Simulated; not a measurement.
# As2Hg2B2, a composed functional: a self-consistent calculation at fixed positions

Program: an electronic-structure code (development build), plane waves with its own PAW datasets. The cell is a known structure type with other elements put in, then strained and with its atoms displaced. It was generated, and needn't be a real material.

## Input

Lengths are in Å, energies in eV and positions fractional. Keys for the starting density, mixing and convergence are left out.

```yaml
crystal:
  lattice:
    - [1.929553, 3.362914, -0.00504]
    - [-1.952149, 3.37596, 0.011173]
    - [-0.035894, 0.00784, 8.515195]
  atoms:
    - { symbol: As, position: [0.309546, 0.33828, 0.259745] }
    - { symbol: As, position: [0.646033, 0.688654, 0.752434] }
    - { symbol: Hg, position: [0.309852, 0.340154, 0.745643] }
    - { symbol: Hg, position: [0.656544, 0.652229, 0.259239] }
    - { symbol: B, position: [0.010628, 0.010919, 0.997542] }
    - { symbol: B, position: [0.987098, 0.021648, 0.508094] }
kpoints:
  mp_grid: { grid: [5, 5, 2], shift: [0.5, 0.5, 0.5] }
magnetization:
  spin_polarized: false
scf:
  occupations: { method: methfessel_paxton, width: 0.2924 }
  lower_state_search: "off"
hamiltonian:
  pseudopotentials: { kind: paw }
  xc: { exchange: { rpbe: 0.18, b88: 0.82 }, correlation: lyp }
basis:
  ecutwfc: 420
```

## Result

- Free energy: -37701.6086 eV per cell, -6283.6014 eV per atom (its zero depends on the PAW datasets)
- Energy extrapolated to zero smearing: -37701.6092 eV per cell
- Valence electrons: 76
- k-points at the start of the run: 25
- Spin: not polarised

Electrons near each atom are the smooth valence density's integral over a sphere (radii in Å: As 1.40, Hg 1.40, B 1.15). The spheres may overlap, only waves up to 11 Å⁻¹ are summed, and the values aren't ionic charges.

| Atom | Electrons |
|---|---|
| As 1 | 14.88 |
| As 2 | 14.87 |
| Hg 3 | 19.26 |
| Hg 4 | 19.26 |
| B 5 | 2.02 |
| B 6 | 2.05 |

Long-wave Fourier components of the smooth valence density, as its integral over the cell times exp(-iG·r), in electrons:

| h k l | d, Å | Re | Im |
|---|---|---|---|
| 0 0 1 | 8.515 | -2.24 | 0.22 |
| 0 0 2 | 4.258 | -51.0 | 2.65 |
| 0 1 0 | 3.373 | -22.0 | 0.17 |
| 1 1 0 | 3.369 | -21.9 | -2.60 |
| 1 0 0 | 3.354 | -20.1 | -2.77 |
| 0 1 1 | 3.145 | 3.95 | 2.61 |
| 1 1 1 | 3.135 | -4.48 | -2.24 |
| 1 1 -1 | 3.131 | 5.98 | 1.57 |
| 0 1 -1 | 3.127 | -2.14 | -1.68 |
| 1 0 -1 | 3.127 | -4.21 | 0.28 |
| 1 0 1 | 3.114 | 5.51 | 0.19 |
| 0 0 3 | 2.838 | 4.36 | -0.06 |
| 0 1 2 | 2.655 | 21.6 | -1.79 |
| 1 1 2 | 2.644 | 23.5 | 0.78 |

This state isn't known to be the ground state.
